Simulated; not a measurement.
# Be2Li2Ge2, a composed functional: a self-consistent calculation at fixed positions

Program: an electronic-structure code (development build), plane waves with its own PAW datasets. The cell is a known structure type with other elements put in, at an estimated volume. It was generated, and needn't be a real material.

## Input

Lengths are in Å, energies in eV and positions fractional. Keys for the starting density, mixing and convergence are left out.

```yaml
crystal:
  lattice:
    - [3.865435, 0.0, 0.0]
    - [-1.932718, 3.347566, 0.0]
    - [0.0, 0.0, 6.270864]
  atoms:
    - { symbol: Be, position: [0.3333, 0.6667, 0.0] }
    - { symbol: Be, position: [0.6666, 0.3333, 0.5] }
    - { symbol: Li, position: [0.0, 0.0, 0.159] }
    - { symbol: Li, position: [0.0, 0.0, 0.659] }
    - { symbol: Ge, position: [0.3333, 0.6667, 0.391] }
    - { symbol: Ge, position: [0.6666, 0.3333, 0.891] }
kpoints:
  mp_grid: { grid: [5, 5, 3], shift: [0.0, 0.0, 0.0] }
magnetization:
  spin_polarized: false
scf:
  occupations: { method: fermi_dirac }
  lower_state_search: "off"
hamiltonian:
  pseudopotentials: { kind: paw }
  xc: { exchange: r2scan, correlation: pbe }
basis:
  ecutwfc: 500
```

## Result

- Free energy: -9202.1543 eV per cell, -1533.6924 eV per atom (its zero depends on the PAW datasets)
- Energy extrapolated to zero smearing: -9202.1120 eV per cell
- Valence electrons: 38
- k-points at the start of the run: 24
- Spin: not polarised

Electrons near each atom are the smooth valence density's integral over a sphere (radii in Å: Be 1.31, Li 1.40, Ge 1.40). The spheres may overlap, only waves up to 11 Å⁻¹ are summed, and the values aren't ionic charges.

| Atom | Electrons |
|---|---|
| Be 1 | 1.97 |
| Be 2 | 1.97 |
| Li 3 | 2.93 |
| Li 4 | 2.93 |
| Ge 5 | 13.10 |
| Ge 6 | 13.10 |

Long-wave Fourier components of the smooth valence density, as its integral over the cell times exp(-iG·r), in electrons:

| h k l | d, Å | Re | Im |
|---|---|---|---|
| 0 1 0 | 3.348 | -7.10 | 0.00 |
| 1 0 0 | 3.348 | -7.11 | 0.00 |
| 1 -1 0 | 3.348 | -7.11 | 0.00 |
| 0 0 2 | 3.135 | 3.74 | 16.0 |
| 0 1 1 | 2.953 | 10.5 | -11.9 |
| 0 1 -1 | 2.953 | -10.5 | -11.9 |
| 1 0 1 | 2.953 | -10.5 | 11.9 |
| 1 0 -1 | 2.953 | 10.5 | 11.9 |
| 1 -1 1 | 2.953 | 10.5 | -11.9 |
| 1 -1 -1 | 2.953 | -10.5 | -11.9 |
| 0 1 2 | 2.288 | -3.07 | -10.8 |
| 0 1 -2 | 2.288 | -3.07 | 10.8 |
| 1 0 2 | 2.288 | -3.07 | -10.8 |
| 1 0 -2 | 2.288 | -3.08 | 10.8 |

This state isn't known to be the ground state.
